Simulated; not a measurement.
# Rb2I6Mn2, PBE: a self-consistent calculation at fixed positions

Program: an electronic-structure code (development build), plane waves with its own PAW datasets. The cell is a known structure type with other elements put in, then strained and with its atoms displaced. It was generated, and needn't be a real material.

## Input

Lengths are in Å, energies in eV and positions fractional. Keys for the starting density, mixing and convergence are left out.

```yaml
crystal:
  lattice:
    - [8.237438, 0.032971, -0.054914]
    - [-4.090165, 7.016835, -0.011306]
    - [-0.046653, -0.038026, 6.943045]
  atoms:
    - { symbol: Rb, position: [0.325602, 0.666912, 0.778957] }
    - { symbol: Rb, position: [0.675688, 0.339788, 0.235613] }
    - { symbol: I, position: [0.148722, 0.829577, 0.264384] }
    - { symbol: I, position: [0.321008, 0.154701, 0.743632] }
    - { symbol: I, position: [0.179463, 0.333129, 0.226026] }
    - { symbol: I, position: [0.834425, 0.163239, 0.729113] }
    - { symbol: I, position: [0.693139, 0.846361, 0.251048] }
    - { symbol: I, position: [0.855839, 0.68715, 0.756924] }
    - { symbol: Mn, position: [0.00899, 0.999357, 0.999988] }
    - { symbol: Mn, position: [0.982328, 0.006042, 0.507914] }
kpoints:
  mp_grid: { grid: [3, 3, 3], shift: [0.5, 0.5, 0.5] }
magnetization:
  spin_polarized: false
scf:
  occupations: { method: fermi_dirac }
  lower_state_search: "off"
hamiltonian:
  pseudopotentials: { kind: paw }
  xc: pbe
basis:
  ecutwfc: 420
```

## Result

- Free energy: -59413.7483 eV per cell, -5941.3748 eV per atom (its zero depends on the PAW datasets)
- Energy extrapolated to zero smearing: -59413.5288 eV per cell
- Valence electrons: 150
- k-points at the start of the run: 14
- Spin: not polarised

Electrons near each atom are the smooth valence density's integral over a sphere (radii in Å: Rb 1.40, I 1.40, Mn 1.40). The spheres may overlap, only waves up to 11 Å⁻¹ are summed, and the values aren't ionic charges.

| Atom | Electrons |
|---|---|
| Rb 1 | 7.42 |
| Rb 2 | 7.42 |
| I 3 | 15.08 |
| I 4 | 15.08 |
| I 5 | 15.08 |
| I 6 | 15.09 |
| I 7 | 15.10 |
| I 8 | 15.09 |
| Mn 9 | 14.04 |
| Mn 10 | 14.09 |

Long-wave Fourier components of the smooth valence density, as its integral over the cell times exp(-iG·r), in electrons:

| h k l | d, Å | Re | Im |
|---|---|---|---|
| 1 0 0 | 7.133 | 41.8 | 0.38 |
| 1 -1 0 | 7.083 | 38.6 | -0.78 |
| 0 1 0 | 7.033 | 39.1 | 0.83 |
| 0 0 1 | 6.942 | 0.91 | 0.66 |
| 1 0 -1 | 5.018 | 8.63 | -5.15 |
| 1 -1 -1 | 4.973 | -9.40 | 1.11 |
| 0 1 -1 | 4.968 | -15.2 | -2.20 |
| 1 -1 1 | 4.943 | 12.9 | -3.28 |
| 1 0 1 | 4.933 | -10.3 | -3.33 |
| 0 1 1 | 4.914 | 7.09 | 3.49 |
| 2 -1 0 | 4.118 | 9.84 | -2.03 |
| 1 1 0 | 4.089 | 10.8 | 7.44 |
| 1 -2 0 | 4.061 | 9.81 | 0.34 |
| 2 0 0 | 3.566 | -18.6 | 4.04 |

This state isn't known to be the ground state.
